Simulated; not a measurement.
# LuTl3Mn2Sr2Sn2, PBE: a self-consistent calculation at fixed positions

Program: an electronic-structure code (development build), plane waves with its own PAW datasets. The cell is a stack of two films. It was generated, and needn't be a real material.

## Input

Lengths are in Å, energies in eV and positions fractional. Keys for the starting density, mixing and convergence are left out.

```yaml
crystal:
  lattice:
    - [4.599628, 0.005146, -0.006517]
    - [0.005146, 4.594086, 0.00392]
    - [-0.01839, 0.011063, 13.017538]
  atoms:
    - { symbol: Lu, position: [0.973141, 0.93012, 0.087227] }
    - { symbol: Tl, position: [0.988755, 0.449127, 0.262226] }
    - { symbol: Tl, position: [0.439618, 0.954262, 0.265272] }
    - { symbol: Tl, position: [0.481873, 0.436643, 0.099697] }
    - { symbol: Mn, position: [0.224494, 0.841566, 0.678676] }
    - { symbol: Mn, position: [0.743407, 0.353546, 0.67267] }
    - { symbol: Sr, position: [0.711369, 0.869603, 0.478603] }
    - { symbol: Sr, position: [0.207148, 0.349354, 0.862997] }
    - { symbol: Sn, position: [0.707404, 0.861778, 0.802312] }
    - { symbol: Sn, position: [0.195937, 0.328606, 0.542372] }
kpoints:
  mp_grid: { grid: [4, 4, 2], shift: [0.0, 0.5, 0.5] }
magnetization:
  spin_polarized: false
scf:
  occupations: { method: fermi_dirac }
  lower_state_search: "off"
hamiltonian:
  pseudopotentials: { kind: paw }
  xc: pbe
basis:
  ecutwfc: 420
```

## Result

- Free energy: -75997.4537 eV per cell, -7599.7454 eV per atom (its zero depends on the PAW datasets)
- Energy extrapolated to zero smearing: -75997.2014 eV per cell
- Valence electrons: 142
- k-points at the start of the run: 16
- Spin: not polarised

Electrons near each atom are the smooth valence density's integral over a sphere (radii in Å: Lu 1.40, Tl 1.40, Mn 1.40, Sr 1.40, Sn 1.40). The spheres may overlap, only waves up to 11 Å⁻¹ are summed, and the values aren't ionic charges.

| Atom | Electrons |
|---|---|
| Lu 1 | 22.73 |
| Tl 2 | 11.34 |
| Tl 3 | 11.39 |
| Tl 4 | 11.42 |
| Mn 5 | 14.11 |
| Mn 6 | 14.13 |
| Sr 7 | 8.07 |
| Sr 8 | 8.07 |
| Sn 9 | 12.31 |
| Sn 10 | 12.30 |

Long-wave Fourier components of the smooth valence density, as its integral over the cell times exp(-iG·r), in electrons:

| h k l | d, Å | Re | Im |
|---|---|---|---|
| 0 0 1 | 13.018 | 3.63 | 3.57 |
| 0 0 2 | 6.509 | -17.1 | -37.6 |
| 1 0 0 | 4.600 | 13.8 | -0.10 |
| 0 1 0 | 4.594 | 11.6 | 3.44 |
| 1 0 -1 | 4.341 | 10.3 | 8.81 |
| 0 0 3 | 4.339 | -2.78 | -12.7 |
| 0 1 1 | 4.335 | 10.0 | 4.36 |
| 1 0 1 | 4.333 | 4.39 | -0.08 |
| 0 1 -1 | 4.330 | 8.21 | 11.4 |
| 1 0 -2 | 3.761 | 10.8 | 7.44 |
| 0 1 2 | 3.756 | -0.48 | -9.23 |
| 1 0 2 | 3.751 | 4.37 | -16.8 |
| 0 1 -2 | 3.750 | 2.09 | -3.47 |
| 0 0 4 | 3.254 | -2.84 | -18.6 |

This state isn't known to be the ground state.
